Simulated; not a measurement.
# Ag2Fe2S4, PBE: a self-consistent calculation at fixed positions

Program: an electronic-structure code (development build), plane waves with its own PAW datasets. The cell is a known structure type with other elements put in, then strained and with its atoms displaced. It was generated, and needn't be a real material.

## Input

Lengths are in Å, energies in eV and positions fractional. Keys for the starting density, mixing and convergence are left out.

```yaml
crystal:
  lattice:
    - [-0.093499, 4.945919, -0.013539]
    - [5.522942, -2.575598, -0.003778]
    - [2.536671, 2.440269, -5.687284]
  atoms:
    - { symbol: Ag, position: [0.046542, 0.694128, 0.640747] }
    - { symbol: Ag, position: [0.939844, 0.240089, 0.380042] }
    - { symbol: Fe, position: [0.270176, 0.017074, 0.033335] }
    - { symbol: Fe, position: [0.72285, 0.996339, 0.971904] }
    - { symbol: S, position: [0.185392, 0.137758, 0.695714] }
    - { symbol: S, position: [0.734962, 0.785439, 0.320585] }
    - { symbol: S, position: [0.321692, 0.709573, 0.944243] }
    - { symbol: S, position: [0.552909, 0.254987, 0.118503] }
kpoints:
  mp_grid: { grid: [5, 4, 3], shift: [0.5, 0.5, 0.0] }
magnetization:
  spin_polarized: false
scf:
  occupations: { method: gaussian, width: 0.0261 }
  lower_state_search: "off"
hamiltonian:
  pseudopotentials: { kind: paw }
  xc: pbe
basis:
  ecutwfc: 420
```

## Result

- Free energy: -27748.6783 eV per cell, -3468.5848 eV per atom (its zero depends on the PAW datasets)
- Energy extrapolated to zero smearing: -27748.6771 eV per cell
- Valence electrons: 94
- k-points at the start of the run: 30
- Spin: not polarised

Electrons near each atom are the smooth valence density's integral over a sphere (radii in Å: Ag 1.40, Fe 1.40, S 1.32). The spheres may overlap, only waves up to 11 Å⁻¹ are summed, and the values aren't ionic charges.

| Atom | Electrons |
|---|---|
| Ag 1 | 17.82 |
| Ag 2 | 17.83 |
| Fe 3 | 16.80 |
| Fe 4 | 16.49 |
| S 5 | 5.45 |
| S 6 | 5.27 |
| S 7 | 5.45 |
| S 8 | 5.74 |

Long-wave Fourier components of the smooth valence density, as its integral over the cell times exp(-iG·r), in electrons:

| h k l | d, Å | Re | Im |
|---|---|---|---|
| 0 0 1 | 5.676 | 9.75 | -0.39 |
| 0 1 0 | 4.978 | 25.9 | -1.26 |
| 0 1 1 | 4.881 | 7.04 | -2.82 |
| 1 -1 0 | 4.466 | -12.9 | 1.03 |
| 1 0 1 | 4.356 | -17.0 | 1.10 |
| 1 -1 1 | 3.939 | 13.3 | -7.36 |
| 1 0 0 | 3.840 | 19.8 | -0.70 |
| 1 -1 -1 | 3.196 | -10.0 | 0.71 |
| 1 0 2 | 3.167 | -25.6 | 0.36 |
| 0 1 -1 | 3.149 | 40.6 | 4.22 |
| 0 1 2 | 3.076 | 36.4 | 1.08 |
| 1 -2 0 | 2.973 | -11.5 | 7.32 |
| 1 1 1 | 2.867 | -21.1 | -0.30 |
| 0 0 2 | 2.838 | 17.4 | -0.95 |

This state isn't known to be the ground state.
